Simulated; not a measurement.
# PbAu3Zr, ωPBEh: a self-consistent calculation at fixed positions

Program: an electronic-structure code (development build), plane waves with its own PAW datasets. The cell is a known structure type with other elements put in, at an estimated volume. It was generated, and needn't be a real material.

## Input

Lengths are in Å, energies in eV and positions fractional. Keys for the starting density, mixing and convergence are left out.

```yaml
crystal:
  lattice:
    - [3.392257, 3.396289, 0.0]
    - [3.392257, -3.396289, 0.0]
    - [0.0, 0.0, -4.761831]
  atoms:
    - { symbol: Pb, position: [0.0, 0.0, 0.0] }
    - { symbol: Au, position: [0.482, 0.038, 0.5] }
    - { symbol: Au, position: [0.962, 0.518, 0.5] }
    - { symbol: Au, position: [0.48, 0.52, 0.0] }
    - { symbol: Zr, position: [0.469, 0.531, 0.5] }
kpoints:
  mp_grid: { grid: [2, 2, 2], shift: [0, 0, 0] }
magnetization:
  spin_polarized: false
scf:
  occupations: { method: fermi_dirac }
hamiltonian:
  pseudopotentials: { kind: paw }
  xc: wpbeh
basis:
  ecutwfc: 420
```

## Result

The hybrid ran on the mesh above. Its free energy and density were then corrected to a 4×4×4 mesh, by adding the change that a PBE run showed between the two meshes.

- Free energy: -55499.9590 eV per cell, -11099.9918 eV per atom (its zero depends on the PAW datasets)
- Valence electrons: 83
- k-points at the start of the run: 6
- Spin: not polarised

Electrons near each atom are the smooth valence density's integral over a sphere (radii in Å: Pb 1.40, Au 1.40, Zr 1.40). The spheres may overlap, only waves up to 11 Å⁻¹ are summed, and the values aren't ionic charges.

| Atom | Electrons |
|---|---|
| Pb 1 | 11.81 |
| Au 2 | 18.13 |
| Au 3 | 18.13 |
| Au 4 | 18.16 |
| Zr 5 | 11.07 |

Long-wave Fourier components of the smooth valence density, as its integral over the cell times exp(-iG·r), in electrons:

| h k l | d, Å | Re | Im |
|---|---|---|---|
| 0 1 0 | 4.800 | -13.8 | 1.72 |
| 1 0 0 | 4.800 | -13.8 | -1.72 |
| 0 0 1 | 4.762 | -13.7 | 0.00 |
| 1 -1 0 | 3.396 | 2.78 | -3.16 |
| 1 1 0 | 3.392 | 2.30 | 0.00 |
| 0 1 1 | 3.381 | 2.33 | 1.92 |
| 0 1 -1 | 3.381 | 2.33 | 1.92 |
| 1 0 1 | 3.381 | 2.33 | -1.92 |
| 1 0 -1 | 3.381 | 2.33 | -1.92 |
| 1 -1 1 | 2.765 | 32.7 | 8.19 |
| 1 -1 -1 | 2.765 | 32.7 | 8.19 |
| 1 1 1 | 2.763 | 33.8 | 0.00 |
| 1 1 -1 | 2.763 | 33.8 | 0.00 |
| 0 2 0 | 2.400 | 35.9 | -10.3 |

This state isn't known to be the ground state.
